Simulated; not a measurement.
# CsF, PBE: a self-consistent calculation at fixed positions

Program: an electronic-structure code (development build), plane waves with its own PAW datasets. The cell matches entry 9008621 of the Crystallography Open Database, at 0.985 times its volume per atom.

## Input

Lengths are in Å, energies in eV and positions fractional. Keys for the starting density, mixing and convergence are left out.

```yaml
crystal:
  lattice:
    - [0.0, 2.989095, 2.989095]
    - [2.989095, 0.0, 2.989095]
    - [2.989095, 2.989095, 0.0]
  atoms:
    - { symbol: Cs, position: [0.0, 0.0, 0.0] }
    - { symbol: F, position: [0.5, 0.5, 0.5] }
kpoints:
  mp_grid: { grid: [5, 5, 5], shift: [0.0, 0.0, 0.0] }
magnetization:
  spin_polarized: false
scf:
  occupations: { method: gaussian, width: 0.0416 }
  lower_state_search: "off"
hamiltonian:
  pseudopotentials: { kind: paw }
  xc: pbe
basis:
  ecutwfc: 420
```

## Result

- Free energy: -6481.6056 eV per cell, -3240.8028 eV per atom (its zero depends on the PAW datasets)
- Energy extrapolated to zero smearing: -6481.6056 eV per cell
- Valence electrons: 16
- k-points at the start of the run: 10
- Spin: not polarised

Electrons near each atom are the smooth valence density's integral over a sphere (radii in Å: Cs 1.40, F 0.96). The spheres may overlap, only waves up to 11 Å⁻¹ are summed, and the values aren't ionic charges.

| Atom | Electrons |
|---|---|
| Cs 1 | 6.71 |
| F 2 | 6.67 |

Long-wave Fourier components of the smooth valence density, as its integral over the cell times exp(-iG·r), in electrons:

| h k l | d, Å | Re | Im |
|---|---|---|---|
| 0 0 1 | 3.451 | -2.13 | 0.00 |
| 0 1 0 | 3.451 | -2.13 | 0.00 |
| 1 0 0 | 3.451 | -2.13 | 0.00 |
| 1 1 1 | 3.451 | -2.13 | 0.00 |
| 0 1 1 | 2.989 | 8.60 | 0.00 |
| 1 0 1 | 2.989 | 8.60 | 0.00 |
| 1 1 0 | 2.989 | 8.60 | 0.00 |
| 0 1 -1 | 2.114 | 5.10 | 0.00 |
| 1 0 -1 | 2.114 | 5.10 | 0.00 |
| 1 1 2 | 2.114 | 5.10 | 0.00 |
| 1 2 1 | 2.114 | 5.10 | 0.00 |
| 1 -1 0 | 2.114 | 5.10 | 0.00 |
| 2 1 1 | 2.114 | 5.10 | 0.00 |
| 0 1 2 | 1.802 | -3.31 | 0.00 |

This state isn't known to be the ground state.
